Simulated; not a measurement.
# I3CsGe, PBE: a self-consistent calculation at fixed positions

Program: an electronic-structure code (development build), plane waves with its own PAW datasets. The cell is strained, with displaced atoms. It was generated, and needn't be a real material.

## Input

Lengths are in Å, energies in eV and positions fractional. Keys for the starting density, mixing and convergence are left out.

```yaml
crystal:
  lattice:
    - [4.199245, 2.51229, 3.594149]
    - [-4.087475, 2.306807, 3.602261]
    - [-0.122068, -4.871957, 3.634261]
  atoms:
    - { symbol: I, position: [0.494136, 0.973783, 0.519794] }
    - { symbol: I, position: [0.512448, 0.505174, 0.989498] }
    - { symbol: I, position: [0.96827, 0.528157, 0.486425] }
    - { symbol: Cs, position: [0.985747, 0.994602, 0.999875] }
    - { symbol: Ge, position: [0.543402, 0.526891, 0.535321] }
kpoints:
  mp_grid: { grid: [3, 3, 3], shift: [0.5, 0.0, 0.5] }
magnetization:
  spin_polarized: false
scf:
  occupations: { method: fermi_dirac, width: 0.0335 }
  lower_state_search: "off"
hamiltonian:
  pseudopotentials: { kind: paw }
  xc: pbe
basis:
  ecutwfc: 420
```

## Result

- Free energy: -32508.4866 eV per cell, -6501.6973 eV per atom (its zero depends on the PAW datasets)
- Energy extrapolated to zero smearing: -32508.4866 eV per cell
- Valence electrons: 74
- k-points at the start of the run: 14
- Spin: not polarised

Electrons near each atom are the smooth valence density's integral over a sphere (radii in Å: I 1.40, Cs 1.40, Ge 1.40). The spheres may overlap, only waves up to 11 Å⁻¹ are summed, and the values aren't ionic charges.

| Atom | Electrons |
|---|---|
| I 1 | 15.12 |
| I 2 | 15.11 |
| I 3 | 15.14 |
| Cs 4 | 6.67 |
| Ge 5 | 12.70 |

Long-wave Fourier components of the smooth valence density, as its integral over the cell times exp(-iG·r), in electrons:

| h k l | d, Å | Re | Im |
|---|---|---|---|
| 0 0 1 | 6.066 | -20.2 | 4.28 |
| 1 0 0 | 6.066 | -20.5 | 7.45 |
| 0 1 0 | 5.898 | -20.3 | 7.73 |
| 0 1 1 | 4.373 | 2.44 | -6.28 |
| 1 1 0 | 4.324 | 2.40 | -8.50 |
| 1 0 1 | 4.301 | 2.42 | -9.48 |
| 1 0 -1 | 4.277 | 3.27 | 2.34 |
| 1 -1 0 | 4.140 | 4.14 | -4.52 |
| 0 1 -1 | 4.098 | 3.32 | -4.86 |
| 1 1 1 | 3.610 | 30.6 | 8.61 |
| 1 -1 -1 | 3.488 | 27.2 | 0.94 |
| 1 1 -1 | 3.438 | 26.8 | 3.61 |
| 1 -1 1 | 3.354 | 25.7 | 5.86 |
| 0 0 2 | 3.033 | 41.9 | -3.53 |

This state isn't known to be the ground state.
